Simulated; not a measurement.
# Ni2La3N3B2, PBE with spin-orbit coupling: a self-consistent calculation at fixed positions

Program: an electronic-structure code (development build), plane waves with its own PAW datasets. The cell is strained, with displaced atoms. It was generated, and needn't be a real material.

## Input

Lengths are in Å, energies in eV and positions fractional. Keys for the starting density, mixing and convergence are left out.

```yaml
crystal:
  lattice:
    - [-0.000134, 3.688993, 0.002919]
    - [3.688362, -0.000134, -0.000892]
    - [1.846585, 1.83634, -10.21253]
  atoms:
    - { symbol: Ni, position: [0.247078, 0.740667, 0.500851] }
    - { symbol: Ni, position: [0.765734, 0.245746, 0.502602] }
    - { symbol: La, position: [0.628876, 0.630583, 0.74105] }
    - { symbol: La, position: [0.367556, 0.363103, 0.258661] }
    - { symbol: "N", position: [0.142431, 0.139152, 0.731782] }
    - { symbol: "N", position: [0.86255, 0.857261, 0.263603] }
    - { symbol: "N", position: [0.49508, 0.492345, 0.002402] }
    - { symbol: La, position: [0.006975, 0.005267, 0.994455] }
    - { symbol: B, position: [0.213686, 0.22196, 0.552081] }
    - { symbol: B, position: [0.772581, 0.768357, 0.43961] }
kpoints:
  mp_grid: { grid: [5, 5, 2], shift: [0.0, 0.0, 0.0] }
magnetization:
  noncollinear: true
  spin_orbit: true
scf:
  occupations: { method: gaussian, width: 0.0543 }
hamiltonian:
  pseudopotentials: { kind: paw_fr }
  xc: pbe
basis:
  ecutwfc: 420
```

## Result

- Free energy: -31917.5930 eV per cell, -3191.7593 eV per atom (its zero depends on the PAW datasets)
- Energy extrapolated to zero smearing: -31917.5887 eV per cell
- Valence electrons: 90
- k-points at the start of the run: 26
- Spin: spinor wavefunctions, with every site's spin moment under 0.01 μB

Electrons near each atom are the smooth valence density's integral over a sphere (radii in Å: Ni 1.38, La 1.40, N 1.02, B 1.15). The spheres may overlap, only waves up to 11 Å⁻¹ are summed, and the values aren't ionic charges.

| Atom | Electrons |
|---|---|
| Ni 1 | 18.66 |
| Ni 2 | 18.67 |
| La 3 | 8.33 |
| La 4 | 8.32 |
| N 5 | 4.77 |
| N 6 | 4.77 |
| N 7 | 4.74 |
| La 8 | 8.32 |
| B 9 | 3.41 |
| B 10 | 3.25 |

Long-wave Fourier components of the smooth valence density, as its integral over the cell times exp(-iG·r), in electrons:

| h k l | d, Å | Re | Im |
|---|---|---|---|
| 0 0 1 | 10.213 | -27.6 | 0.49 |
| 0 0 2 | 5.107 | 24.2 | -0.42 |
| 1 0 0 | 3.631 | 1.43 | -0.58 |
| 0 1 1 | 3.630 | 0.69 | -0.07 |
| 0 1 0 | 3.629 | -0.80 | -0.47 |
| 1 0 1 | 3.629 | -1.88 | -0.06 |
| 0 0 3 | 3.405 | -17.8 | 1.24 |
| 1 0 -1 | 3.246 | -1.24 | -0.25 |
| 0 1 2 | 3.244 | -0.33 | -0.14 |
| 0 1 -1 | 3.243 | 0.77 | -0.38 |
| 1 0 2 | 3.241 | 2.61 | -0.14 |
| 1 0 -2 | 2.740 | 4.18 | -0.46 |
| 0 1 3 | 2.738 | 3.48 | 0.35 |
| 0 1 -2 | 2.737 | 2.64 | -0.53 |

This state isn't known to be the ground state.
